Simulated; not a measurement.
# Pt2AsRbO4, a composed functional: a self-consistent calculation at fixed positions

Program: an electronic-structure code (development build), plane waves with its own PAW datasets. The cell is a known structure type with other elements put in, at an estimated volume. It was generated, and needn't be a real material.

## Input

Lengths are in Å, energies in eV and positions fractional. Keys for the starting density, mixing and convergence are left out.

```yaml
crystal:
  lattice:
    - [-2.915822, 2.915822, 3.497821]
    - [2.915822, -2.915822, 3.497821]
    - [2.915822, 2.915822, -3.497821]
  atoms:
    - { symbol: Pt, position: [0.25, 0.75, 0.5] }
    - { symbol: Pt, position: [0.75, 0.25, 0.5] }
    - { symbol: As, position: [0.0, 0.0, 0.0] }
    - { symbol: Rb, position: [0.5, 0.5, 0.0] }
    - { symbol: O, position: [0.0315, 0.6965, 0.0] }
    - { symbol: O, position: [0.3035, 0.3035, 0.335] }
    - { symbol: O, position: [0.6965, 0.0315, 0.0] }
    - { symbol: O, position: [0.9685, 0.9685, 0.665] }
kpoints:
  mp_grid: { grid: [4, 4, 5], shift: [0.5, 0.5, 0.5] }
magnetization:
  spin_polarized: false
scf:
  occupations: { method: fermi_dirac, width: 0.019 }
  lower_state_search: "off"
hamiltonian:
  pseudopotentials: { kind: paw }
  xc: { exchange: r2scan, correlation: pbe }
basis:
  ecutwfc: 500
```

## Result

- Free energy: -35479.0784 eV per cell, -4434.8848 eV per atom (its zero depends on the PAW datasets)
- Energy extrapolated to zero smearing: -35479.0760 eV per cell
- Valence electrons: 84
- k-points at the start of the run: 26
- Spin: not polarised

Electrons near each atom are the smooth valence density's integral over a sphere (radii in Å: Pt 1.40, As 1.40, Rb 1.40, O 0.95). The spheres may overlap, only waves up to 11 Å⁻¹ are summed, and the values aren't ionic charges.

| Atom | Electrons |
|---|---|
| Pt 1 | 16.70 |
| Pt 2 | 16.70 |
| As 3 | 17.01 |
| Rb 4 | 7.54 |
| O 5 | 5.79 |
| O 6 | 5.79 |
| O 7 | 5.79 |
| O 8 | 5.79 |

Long-wave Fourier components of the smooth valence density, as its integral over the cell times exp(-iG·r), in electrons:

| h k l | d, Å | Re | Im |
|---|---|---|---|
| 0 1 0 | 4.479 | 12.7 | 0.00 |
| 0 1 -1 | 4.479 | 12.7 | 0.00 |
| 1 0 0 | 4.479 | 12.7 | 0.00 |
| 1 0 -1 | 4.479 | 12.7 | 0.00 |
| 0 0 1 | 4.124 | -4.97 | 0.00 |
| 1 -1 0 | 4.124 | -4.98 | 0.00 |
| 1 1 -1 | 3.498 | -11.3 | 0.00 |
| 1 -1 1 | 2.916 | 26.2 | 0.00 |
| 1 -1 -1 | 2.916 | 26.2 | 0.00 |
| 0 2 -1 | 2.667 | 31.2 | -12.3 |
| 1 1 0 | 2.667 | 31.2 | 12.3 |
| 1 1 -2 | 2.667 | 31.2 | 12.3 |
| 2 0 -1 | 2.667 | 31.2 | -12.3 |
| 0 1 1 | 2.444 | 3.01 | 8.64 |

This state isn't known to be the ground state.
